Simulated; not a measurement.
# Au4Cs2Fe2, PBE: a self-consistent calculation at fixed positions

Program: an electronic-structure code (development build), plane waves with its own PAW datasets. The cell is a known structure type with other elements put in, at an estimated volume. It was generated, and needn't be a real material.

## Input

Lengths are in Å, energies in eV and positions fractional. Keys for the starting density, mixing and convergence are left out.

```yaml
crystal:
  lattice:
    - [0.0, 0.0, 5.394832]
    - [7.096891, 0.0, 0.0]
    - [3.548446, 5.932324, -2.697416]
  atoms:
    - { symbol: Au, position: [0.0, 0.244, 0.0] }
    - { symbol: Au, position: [0.0, 0.756, 0.0] }
    - { symbol: Cs, position: [0.329, 0.671, 0.658] }
    - { symbol: Cs, position: [0.671, 0.329, 0.342] }
    - { symbol: Fe, position: [0.242, 0.0, 0.0] }
    - { symbol: Fe, position: [0.758, 0.0, 0.0] }
    - { symbol: Au, position: [0.651, 0.849, 0.302] }
    - { symbol: Au, position: [0.349, 0.151, 0.698] }
kpoints:
  mp_grid: { grid: [4, 3, 3], shift: [0.5, 0.0, 0.0] }
magnetization:
  spin_polarized: false
scf:
  occupations: { method: fermi_dirac }
  lower_state_search: "off"
hamiltonian:
  pseudopotentials: { kind: paw }
  xc: pbe
basis:
  ecutwfc: 420
```

## Result

- Free energy: -72891.6220 eV per cell, -9111.4527 eV per atom (its zero depends on the PAW datasets)
- Energy extrapolated to zero smearing: -72891.3898 eV per cell
- Valence electrons: 126
- k-points at the start of the run: 12
- Spin: not polarised

Electrons near each atom are the smooth valence density's integral over a sphere (radii in Å: Au 1.40, Cs 1.40, Fe 1.40). The spheres may overlap, only waves up to 11 Å⁻¹ are summed, and the values aren't ionic charges.

| Atom | Electrons |
|---|---|
| Au 1 | 18.13 |
| Au 2 | 18.13 |
| Cs 3 | 6.69 |
| Cs 4 | 6.69 |
| Fe 5 | 16.78 |
| Fe 6 | 16.78 |
| Au 7 | 18.02 |
| Au 8 | 18.02 |

Long-wave Fourier components of the smooth valence density, as its integral over the cell times exp(-iG·r), in electrons:

| h k l | d, Å | Re | Im |
|---|---|---|---|
| 0 1 0 | 6.090 | 43.7 | 0.00 |
| 0 1 1 | 6.090 | 43.7 | 0.00 |
| 0 0 1 | 5.932 | 44.6 | 0.00 |
| 1 0 0 | 4.911 | 9.10 | 0.00 |
| 1 0 -1 | 4.911 | 9.10 | 0.00 |
| 1 1 0 | 4.295 | -17.1 | 0.00 |
| 1 -1 -1 | 4.295 | -17.1 | 0.00 |
| 0 2 1 | 3.548 | 32.8 | 0.00 |
| 1 1 1 | 3.479 | 6.43 | 0.00 |
| 1 1 -1 | 3.479 | 6.43 | 0.00 |
| 1 -1 0 | 3.479 | 6.43 | 0.00 |
| 1 -1 -2 | 3.479 | 6.43 | 0.00 |
| 0 1 2 | 3.455 | 8.16 | 0.00 |
| 0 1 -1 | 3.455 | 8.16 | 0.00 |

This state isn't known to be the ground state.
